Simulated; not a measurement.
# Te6Rb2Hf2Ag2, PBE: a self-consistent calculation at fixed positions

Program: an electronic-structure code (development build), plane waves with its own PAW datasets. The cell is strained, with displaced atoms. It was generated, and needn't be a real material.

## Input

Lengths are in Å, energies in eV and positions fractional. Keys for the starting density, mixing and convergence are left out.

```yaml
crystal:
  lattice:
    - [8.989257, 0.014003, -0.025557]
    - [0.006563, 4.155157, 0.002604]
    - [-4.005704, 5.0e-05, 9.9469]
  atoms:
    - { symbol: Te, position: [0.13345, 0.760459, 0.884799] }
    - { symbol: Te, position: [0.936992, 0.361752, 0.13828] }
    - { symbol: Rb, position: [0.758749, 0.283843, 0.716421] }
    - { symbol: Rb, position: [0.271617, 0.754421, 0.293061] }
    - { symbol: Te, position: [0.476202, 0.255562, 0.110137] }
    - { symbol: Te, position: [0.557218, 0.759561, 0.845326] }
    - { symbol: Hf, position: [0.748093, 0.814652, 0.154723] }
    - { symbol: Hf, position: [0.300945, 0.179306, 0.866538] }
    - { symbol: Te, position: [0.735168, 0.740002, 0.397781] }
    - { symbol: Te, position: [0.224758, 0.274723, 0.550498] }
    - { symbol: Ag, position: [0.064985, 0.808483, 0.594694] }
    - { symbol: Ag, position: [0.905566, 0.268991, 0.377718] }
kpoints:
  mp_grid: { grid: [2, 4, 2], shift: [0.0, 0.0, 0.0] }
magnetization:
  spin_polarized: false
scf:
  occupations: { method: fermi_dirac }
  lower_state_search: "off"
hamiltonian:
  pseudopotentials: { kind: paw }
  xc: pbe
basis:
  ecutwfc: 420
```

## Result

- Free energy: -95043.5345 eV per cell, -7920.2945 eV per atom (its zero depends on the PAW datasets)
- Energy extrapolated to zero smearing: -95043.5049 eV per cell
- Valence electrons: 204
- k-points at the start of the run: 12
- Spin: not polarised

Electrons near each atom are the smooth valence density's integral over a sphere (radii in Å: Te 1.40, Rb 1.40, Hf 1.40, Ag 1.40). The spheres may overlap, only waves up to 11 Å⁻¹ are summed, and the values aren't ionic charges.

| Atom | Electrons |
|---|---|
| Te 1 | 14.46 |
| Te 2 | 14.34 |
| Rb 3 | 7.47 |
| Rb 4 | 7.47 |
| Te 5 | 14.35 |
| Te 6 | 14.17 |
| Hf 7 | 24.00 |
| Hf 8 | 24.24 |
| Te 9 | 14.32 |
| Te 10 | 14.23 |
| Ag 11 | 18.15 |
| Ag 12 | 18.31 |

Long-wave Fourier components of the smooth valence density, as its integral over the cell times exp(-iG·r), in electrons:

| h k l | d, Å | Re | Im |
|---|---|---|---|
| 0 0 1 | 9.935 | 13.3 | -7.37 |
| 1 0 0 | 8.329 | 18.6 | 1.99 |
| 1 0 -1 | 8.044 | -85.4 | 5.79 |
| 1 0 1 | 5.452 | 18.0 | -12.4 |
| 1 0 -2 | 5.216 | -10.8 | -7.24 |
| 0 0 2 | 4.968 | -3.98 | 7.40 |
| 2 0 -1 | 4.490 | -24.9 | 4.02 |
| 2 0 0 | 4.165 | -27.8 | 3.36 |
| 0 1 0 | 4.155 | 10.5 | 2.46 |
| 2 0 -2 | 4.022 | 14.7 | 8.86 |
| 0 1 1 | 3.835 | 5.99 | 8.77 |
| 0 1 -1 | 3.832 | 4.81 | -10.4 |
| 1 1 0 | 3.723 | -33.2 | -4.32 |
| 1 -1 0 | 3.713 | 21.0 | -8.88 |

This state isn't known to be the ground state.
